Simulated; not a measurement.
# SnRb2I6, HSE06: a self-consistent calculation at fixed positions

Program: an electronic-structure code (development build), plane waves with its own PAW datasets. The cell is strained, with displaced atoms. It was generated, and needn't be a real material.

## Input

Lengths are in Å, energies in eV and positions fractional. Keys for the starting density, mixing and convergence are left out.

```yaml
crystal:
  lattice:
    - [0.059976, 5.686048, 5.629615]
    - [5.621245, 0.057267, 5.632324]
    - [5.649508, 5.71702, 0.029004]
  atoms:
    - { symbol: Sn, position: [0.986436, 0.008547, 0.9652] }
    - { symbol: Rb, position: [0.209539, 0.247654, 0.290604] }
    - { symbol: Rb, position: [0.78369, 0.772282, 0.771198] }
    - { symbol: I, position: [0.743225, 0.225637, 0.221431] }
    - { symbol: I, position: [0.247216, 0.754249, 0.245172] }
    - { symbol: I, position: [0.256711, 0.725521, 0.757653] }
    - { symbol: I, position: [0.731008, 0.244005, 0.78757] }
    - { symbol: I, position: [0.228627, 0.238748, 0.729141] }
    - { symbol: I, position: [0.764058, 0.742193, 0.21774] }
kpoints:
  mp_grid: { grid: [2, 2, 2], shift: [0, 0, 0] }
magnetization:
  spin_polarized: false
scf:
  occupations: { method: fermi_dirac }
hamiltonian:
  pseudopotentials: { kind: paw }
  xc: hse06
basis:
  ecutwfc: 420
```

## Result

The hybrid ran on the mesh above. Its free energy and density were then corrected to a 3×3×3 mesh, by adding the change that a PBE run showed between the two meshes.

- Free energy: -57680.1151 eV per cell, -6408.9017 eV per atom (its zero depends on the PAW datasets)
- Valence electrons: 134
- k-points at the start of the run: 8
- Spin: not polarised

Electrons near each atom are the smooth valence density's integral over a sphere (radii in Å: Sn 1.40, Rb 1.40, I 1.40). The spheres may overlap, only waves up to 11 Å⁻¹ are summed, and the values aren't ionic charges.

| Atom | Electrons |
|---|---|
| Sn 1 | 12.40 |
| Rb 2 | 7.45 |
| Rb 3 | 7.46 |
| I 4 | 15.20 |
| I 5 | 15.13 |
| I 6 | 15.16 |
| I 7 | 15.27 |
| I 8 | 15.19 |
| I 9 | 15.18 |

Long-wave Fourier components of the smooth valence density, as the integral over the cell of the density times exp(-iG·r), in electrons:

| h k l | d, Å | Re | Im |
|---|---|---|---|
| 1 1 1 | 6.559 | 16.8 | 5.33 |
| 0 0 1 | 6.514 | 19.3 | 2.60 |
| 0 1 0 | 6.471 | 14.4 | -0.53 |
| 1 0 0 | 6.466 | 15.9 | 1.00 |
| 1 0 1 | 5.672 | 25.6 | 14.1 |
| 1 1 0 | 5.616 | 27.0 | 5.06 |
| 0 1 1 | 5.605 | 26.7 | 2.86 |
| 1 1 2 | 4.018 | -6.01 | 6.39 |
| 2 1 1 | 4.000 | -5.82 | -1.13 |
| 0 1 -1 | 3.982 | -4.28 | 0.94 |
| 1 2 1 | 3.978 | -2.05 | -18.2 |
| 1 0 -1 | 3.956 | -5.00 | 10.2 |
| 1 -1 0 | 3.956 | -4.23 | 3.61 |
| 2 1 2 | 3.435 | 18.2 | 6.90 |

This state isn't known to be the ground state.
